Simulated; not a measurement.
# Mo2As4, PBE: a self-consistent calculation at fixed positions

Program: an electronic-structure code (development build), plane waves with its own PAW datasets. The cell is strained, with displaced atoms. It was generated, and needn't be a real material.

## Input

Lengths are in Å, energies in eV and positions fractional. Keys for the starting density, mixing and convergence are left out.

```yaml
crystal:
  lattice:
    - [0.058128, 3.224645, 0.02183]
    - [4.506439, -1.532467, 0.046657]
    - [-0.807269, 1.5546, -6.635118]
  atoms:
    - { symbol: Mo, position: [0.880156, 0.386609, 0.706836] }
    - { symbol: Mo, position: [0.199781, 0.633731, 0.326316] }
    - { symbol: As, position: [0.180721, 0.274935, 0.96965] }
    - { symbol: As, position: [0.869506, 0.722886, 0.034079] }
    - { symbol: As, position: [0.547078, 0.756422, 0.650895] }
    - { symbol: As, position: [0.391796, 0.219022, 0.395947] }
kpoints:
  mp_grid: { grid: [6, 4, 3], shift: [0.5, 0.5, 0.5] }
magnetization:
  spin_polarized: false
scf:
  occupations: { method: fermi_dirac, width: 0.0117 }
  lower_state_search: "off"
hamiltonian:
  pseudopotentials: { kind: paw }
  xc: pbe
basis:
  ecutwfc: 420
```

## Result

- Free energy: -29336.5249 eV per cell, -4889.4208 eV per atom (its zero depends on the PAW datasets)
- Energy extrapolated to zero smearing: -29336.5242 eV per cell
- Valence electrons: 88
- k-points at the start of the run: 36
- Spin: not polarised

Electrons near each atom are the smooth valence density's integral over a sphere (radii in Å: Mo 1.40, As 1.40). The spheres may overlap, only waves up to 11 Å⁻¹ are summed, and the values aren't ionic charges.

| Atom | Electrons |
|---|---|
| Mo 1 | 13.20 |
| Mo 2 | 12.89 |
| As 3 | 14.40 |
| As 4 | 14.39 |
| As 5 | 14.52 |
| As 6 | 14.39 |

Long-wave Fourier components of the smooth valence density, as its integral over the cell times exp(-iG·r), in electrons:

| h k l | d, Å | Re | Im |
|---|---|---|---|
| 0 0 1 | 6.635 | -1.04 | 3.40 |
| 0 1 0 | 4.491 | -16.2 | 1.15 |
| 0 1 -1 | 3.981 | -1.59 | 2.84 |
| 0 1 1 | 3.503 | -0.52 | -1.55 |
| 0 0 2 | 3.317 | 6.66 | 2.31 |
| 1 0 0 | 3.027 | 1.78 | -7.26 |
| 1 0 1 | 2.950 | 5.50 | 3.12 |
| 1 -1 1 | 2.949 | 1.22 | -3.95 |
| 1 -1 0 | 2.906 | 6.84 | 1.23 |
| 0 1 -2 | 2.862 | -14.0 | -5.23 |
| 1 0 -1 | 2.593 | 30.7 | 3.58 |
| 1 -1 2 | 2.524 | 29.5 | -6.93 |
| 0 1 2 | 2.509 | 21.9 | -3.98 |
| 1 0 2 | 2.453 | 24.7 | -4.50 |

This state isn't known to be the ground state.
